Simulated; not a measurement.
# TiPbO6, r2SCAN: a self-consistent calculation at fixed positions

Program: an electronic-structure code (development build), plane waves with its own PAW datasets. The cell is a known structure type with other elements put in, at an estimated volume. It was generated, and needn't be a real material.

## Input

Lengths are in Å, energies in eV and positions fractional. Keys for the starting density, mixing and convergence are left out.

```yaml
crystal:
  lattice:
    - [2.487128, -4.307829, 0.0]
    - [-2.487128, 1.43594, 4.408924]
    - [-2.487128, -4.307829, 0.0]
  atoms:
    - { symbol: Ti, position: [0.0, 0.0, 0.0], spin: 1.0 }
    - { symbol: Pb, position: [0.0, 0.5, 0.5] }
    - { symbol: O, position: [0.141, 0.76, 0.761] }
    - { symbol: O, position: [0.521, 0.76, 0.098] }
    - { symbol: O, position: [0.858, 0.76, 0.381] }
    - { symbol: O, position: [0.859, 0.24, 0.239] }
    - { symbol: O, position: [0.479, 0.24, 0.902] }
    - { symbol: O, position: [0.142, 0.24, 0.619] }
kpoints:
  mp_grid: { grid: [5, 4, 5], shift: [0.0, 0.5, 0.0] }
magnetization:
  spin_polarized: true
scf:
  occupations: { method: fermi_dirac }
hamiltonian:
  pseudopotentials: { kind: paw }
  xc: r2scan
basis:
  ecutwfc: 500
```

## Result

- Free energy: -17826.6478 eV per cell, -2228.3310 eV per atom (its zero depends on the PAW datasets)
- Energy extrapolated to zero smearing: -17826.5694 eV per cell
- Valence electrons: 62
- k-points at the start of the run: 50
- Spin: collinear
- Total spin moment of the cell: about -4.0 μB

Electrons near each atom are the smooth valence density's integral over a sphere (radii in Å: Ti 1.40, Pb 1.40, O 0.95). The spheres may overlap, only waves up to 11 Å⁻¹ are summed, and the values aren't ionic charges. The spin moments are the program's own, from other spheres that don't overlap.

| Atom | Electrons | Spin moment, μB |
|---|---|---|
| Ti 1 | 12.77 | 0.13 |
| Pb 2 | 12.77 | -0.04 |
| O 3 | 5.61 | -0.63 |
| O 4 | 5.61 | -0.62 |
| O 5 | 5.61 | -0.62 |
| O 6 | 5.61 | -0.63 |
| O 7 | 5.61 | -0.62 |
| O 8 | 5.61 | -0.62 |

Long-wave Fourier components of the smooth valence density, as its integral over the cell times exp(-iG·r), in electrons:

| h k l | d, Å | Re | Im |
|---|---|---|---|
| 0 1 0 | 4.409 | 1.11 | 0.00 |
| 1 -1 0 | 4.096 | 0.82 | 0.00 |
| 0 0 1 | 4.096 | 0.82 | 0.00 |
| 1 0 1 | 4.096 | 0.82 | 0.00 |
| 0 1 1 | 3.610 | 19.3 | 0.00 |
| 1 0 0 | 3.610 | 19.3 | 0.00 |
| 1 -1 1 | 3.610 | 19.3 | 0.00 |
| 0 1 -1 | 2.623 | 10.9 | 0.00 |
| 1 -2 0 | 2.623 | 10.9 | 0.00 |
| 1 1 1 | 2.623 | 10.9 | 0.00 |
| 1 -1 -1 | 2.487 | 1.08 | 0.00 |
| 2 -1 1 | 2.487 | 1.08 | 0.00 |
| 1 0 2 | 2.487 | 1.08 | 0.00 |
| 1 1 0 | 2.254 | -0.63 | 0.00 |

This state isn't known to be the ground state.
